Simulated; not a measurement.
# Mo2Pd2, r2SCAN: a self-consistent calculation at fixed positions

Program: an electronic-structure code (development build), plane waves with its own PAW datasets. The cell is a known structure type with other elements put in, at an estimated volume. It was generated, and needn't be a real material.

## Input

Lengths are in Å, energies in eV and positions fractional. Keys for the starting density, mixing and convergence are left out.

```yaml
crystal:
  lattice:
    - [1.80600004, 3.12808007, 0.0]
    - [-1.80600004, 3.12808007, 0.0]
    - [0.0, 0.0, 4.72540819]
  atoms:
    - { symbol: Mo, position: [0.3333, 0.3334, 0.25] }
    - { symbol: Mo, position: [0.6666, 0.6667, 0.75] }
    - { symbol: Pd, position: [0.0, 0.0, 0.0] }
    - { symbol: Pd, position: [0.0, 0.0, 0.5] }
kpoints:
  mp_grid: { grid: [6, 6, 4], shift: [0.0, 0.0, 0.5] }
magnetization:
  spin_polarized: false
scf:
  occupations: { method: fermi_dirac }
  lower_state_search: "off"
hamiltonian:
  pseudopotentials: { kind: paw }
  xc: r2scan
basis:
  ecutwfc: 500
```

## Result

- Free energy: -23898.4614 eV per cell, -5974.6153 eV per atom (its zero depends on the PAW datasets)
- Energy extrapolated to zero smearing: -23898.3940 eV per cell
- Valence electrons: 64
- k-points at the start of the run: 26
- Spin: not polarised

Electrons near each atom are the smooth valence density's integral over a sphere (radii in Å: Mo 1.40, Pd 1.40). The spheres may overlap, only waves up to 11 Å⁻¹ are summed, and the values aren't ionic charges.

| Atom | Electrons |
|---|---|
| Mo 1 | 13.35 |
| Mo 2 | 13.35 |
| Pd 3 | 18.69 |
| Pd 4 | 18.69 |

Long-wave Fourier components of the smooth valence density, as its integral over the cell times exp(-iG·r), in electrons:

| h k l | d, Å | Re | Im |
|---|---|---|---|
| 0 1 0 | 3.128 | 15.9 | 0.00 |
| 1 0 0 | 3.128 | 15.9 | 0.00 |
| 1 1 0 | 3.128 | 15.9 | 0.00 |
| 0 1 1 | 2.608 | -11.4 | 0.00 |
| 0 1 -1 | 2.608 | 11.4 | 0.00 |
| 1 0 1 | 2.608 | -11.4 | 0.00 |
| 1 0 -1 | 2.608 | 11.4 | 0.00 |
| 1 1 1 | 2.608 | 11.4 | 0.00 |
| 1 1 -1 | 2.608 | -11.4 | 0.00 |
| 0 0 2 | 2.363 | 7.07 | 0.00 |
| 0 1 2 | 1.885 | 17.3 | 0.00 |
| 0 1 -2 | 1.885 | 17.3 | 0.00 |
| 1 0 2 | 1.885 | 17.3 | 0.00 |
| 1 0 -2 | 1.885 | 17.3 | 0.00 |

This state isn't known to be the ground state.
